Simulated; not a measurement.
# Ce2Si2Os2TlNd, r2SCAN: a self-consistent calculation at fixed positions

Program: an electronic-structure code (development build), plane waves with its own PAW datasets. The cell is a stack of two films. It was generated, and needn't be a real material.

## Input

Lengths are in Å, energies in eV and positions fractional. Keys for the starting density, mixing and convergence are left out.

```yaml
crystal:
  lattice:
    - [4.02935, -0.123963, -0.006037]
    - [-0.123963, 3.986433, -0.054399]
    - [-0.017911, -0.1614, 11.548442]
  atoms:
    - { symbol: Ce, position: [0.00351, 0.556934, 0.588171] }
    - { symbol: Ce, position: [0.543402, 0.062028, 0.355603] }
    - { symbol: Si, position: [0.033445, 0.498215, 0.280048] }
    - { symbol: Si, position: [0.521742, 0.073196, 0.051822] }
    - { symbol: Os, position: [0.475963, 0.530082, 0.157754] }
    - { symbol: Os, position: [0.068831, 0.996281, 0.148001] }
    - { symbol: Tl, position: [0.496978, 0.766377, 0.734931] }
    - { symbol: Nd, position: [0.016338, 0.275686, 0.87803] }
kpoints:
  mp_grid: { grid: [5, 5, 2], shift: [0.5, 0.0, 0.0] }
magnetization:
  spin_polarized: false
scf:
  occupations: { method: cold, width: 0.1939 }
  lower_state_search: standard
hamiltonian:
  pseudopotentials: { kind: paw }
  xc: r2scan
basis:
  ecutwfc: 500
```

## Result

- Free energy: -56053.4383 eV per cell, -7006.6798 eV per atom (its zero depends on the PAW datasets)
- Energy extrapolated to zero smearing: -56053.4023 eV per cell
- Valence electrons: 91
- k-points at the start of the run: 26
- Spin: not polarised

Electrons near each atom are the smooth valence density's integral over a sphere (radii in Å: Ce 1.40, Si 1.40, Os 1.40, Tl 1.40, Nd 1.40). The spheres may overlap, only waves up to 11 Å⁻¹ are summed, and the values aren't ionic charges.

| Atom | Electrons |
|---|---|
| Ce 1 | 9.43 |
| Ce 2 | 9.43 |
| Si 3 | 3.98 |
| Si 4 | 4.46 |
| Os 5 | 15.37 |
| Os 6 | 15.32 |
| Tl 7 | 11.65 |
| Nd 8 | 11.52 |

Long-wave Fourier components of the smooth valence density, as its integral over the cell times exp(-iG·r), in electrons:

| h k l | d, Å | Re | Im |
|---|---|---|---|
| 0 0 1 | 11.545 | 12.4 | -11.4 |
| 0 0 2 | 5.772 | -18.2 | -16.6 |
| 1 0 0 | 4.024 | -0.99 | -6.18 |
| 0 1 0 | 3.980 | -0.48 | 1.57 |
| 0 0 3 | 3.848 | -16.1 | -3.96 |
| 1 0 -1 | 3.804 | 6.39 | -10.2 |
| 0 1 -1 | 3.795 | 7.36 | -0.50 |
| 1 0 1 | 3.794 | -0.18 | 0.30 |
| 0 1 1 | 3.731 | -1.32 | -12.7 |
| 0 1 -2 | 3.320 | -14.7 | -13.9 |
| 1 0 -2 | 3.308 | 16.4 | 1.13 |
| 1 0 2 | 3.294 | 4.39 | 2.80 |
| 0 1 2 | 3.235 | 12.8 | -1.84 |
| 1 -1 0 | 2.921 | 4.92 | 9.93 |

This state isn't known to be the ground state.
